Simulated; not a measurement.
# Ta2I4O2, PBE: a self-consistent calculation at fixed positions

Program: an electronic-structure code (development build), plane waves with its own PAW datasets. The cell matches entry 2004011 of the Crystallography Open Database, at 0.971 times its volume per atom.

## Input

Lengths are in Å, energies in eV and positions fractional. Keys for the starting density, mixing and convergence are left out.

```yaml
crystal:
  lattice:
    - [0.0, 3.825577, 0.0]
    - [7.578759, -1.912789, 0.0]
    - [1.956335, 0.0, -7.13158]
  atoms:
    - { symbol: Ta, position: [0.00031, 0.00062, 0.7074] }
    - { symbol: Ta, position: [0.99969, 0.99938, 0.2926] }
    - { symbol: I, position: [0.12782, 0.25564, 0.9322] }
    - { symbol: I, position: [0.87218, 0.74436, 0.0678] }
    - { symbol: I, position: [0.15473, 0.30946, 0.4143] }
    - { symbol: I, position: [0.84527, 0.69054, 0.5857] }
    - { symbol: O, position: [0.4977, 0.9954, 0.707] }
    - { symbol: O, position: [0.5023, 0.0046, 0.293] }
kpoints:
  mp_grid: { grid: [5, 3, 3], shift: [0.5, 0.0, 0.0] }
magnetization:
  spin_polarized: false
scf:
  occupations: { method: fermi_dirac }
  lower_state_search: "off"
hamiltonian:
  pseudopotentials: { kind: paw }
  xc: pbe
basis:
  ecutwfc: 420
```

## Result

- Free energy: -51056.2776 eV per cell, -6382.0347 eV per atom (its zero depends on the PAW datasets)
- Energy extrapolated to zero smearing: -51056.2765 eV per cell
- Valence electrons: 106
- k-points at the start of the run: 23
- Spin: not polarised

Electrons near each atom are the smooth valence density's integral over a sphere (radii in Å: Ta 1.40, I 1.40, O 0.95). The spheres may overlap, only waves up to 11 Å⁻¹ are summed, and the values aren't ionic charges.

| Atom | Electrons |
|---|---|
| Ta 1 | 11.57 |
| Ta 2 | 11.57 |
| I 3 | 15.16 |
| I 4 | 15.16 |
| I 5 | 15.19 |
| I 6 | 15.19 |
| O 7 | 5.80 |
| O 8 | 5.80 |

Long-wave Fourier components of the smooth valence density, as the integral over the cell of the density times exp(-iG·r), in electrons:

| h k l | d, Å | Re | Im |
|---|---|---|---|
| 0 1 0 | 7.309 | 21.8 | 0.00 |
| 0 0 1 | 7.132 | -7.36 | 0.00 |
| 0 1 1 | 5.952 | -2.52 | 0.00 |
| 0 1 -1 | 4.539 | 1.54 | 0.00 |
| 1 0 0 | 3.701 | 35.8 | 0.00 |
| 1 -1 0 | 3.701 | 35.8 | 0.00 |
| 0 2 1 | 3.670 | -6.36 | 0.00 |
| 0 2 0 | 3.654 | -15.1 | 0.00 |
| 0 1 2 | 3.602 | 10.5 | 0.00 |
| 0 0 2 | 3.566 | 4.71 | 0.00 |
| 1 0 1 | 3.379 | -0.74 | 0.00 |
| 1 -1 -1 | 3.379 | -0.74 | 0.00 |
| 1 0 -1 | 3.199 | 4.37 | 0.00 |
| 1 -1 1 | 3.199 | 4.37 | 0.00 |

This state isn't known to be the ground state.
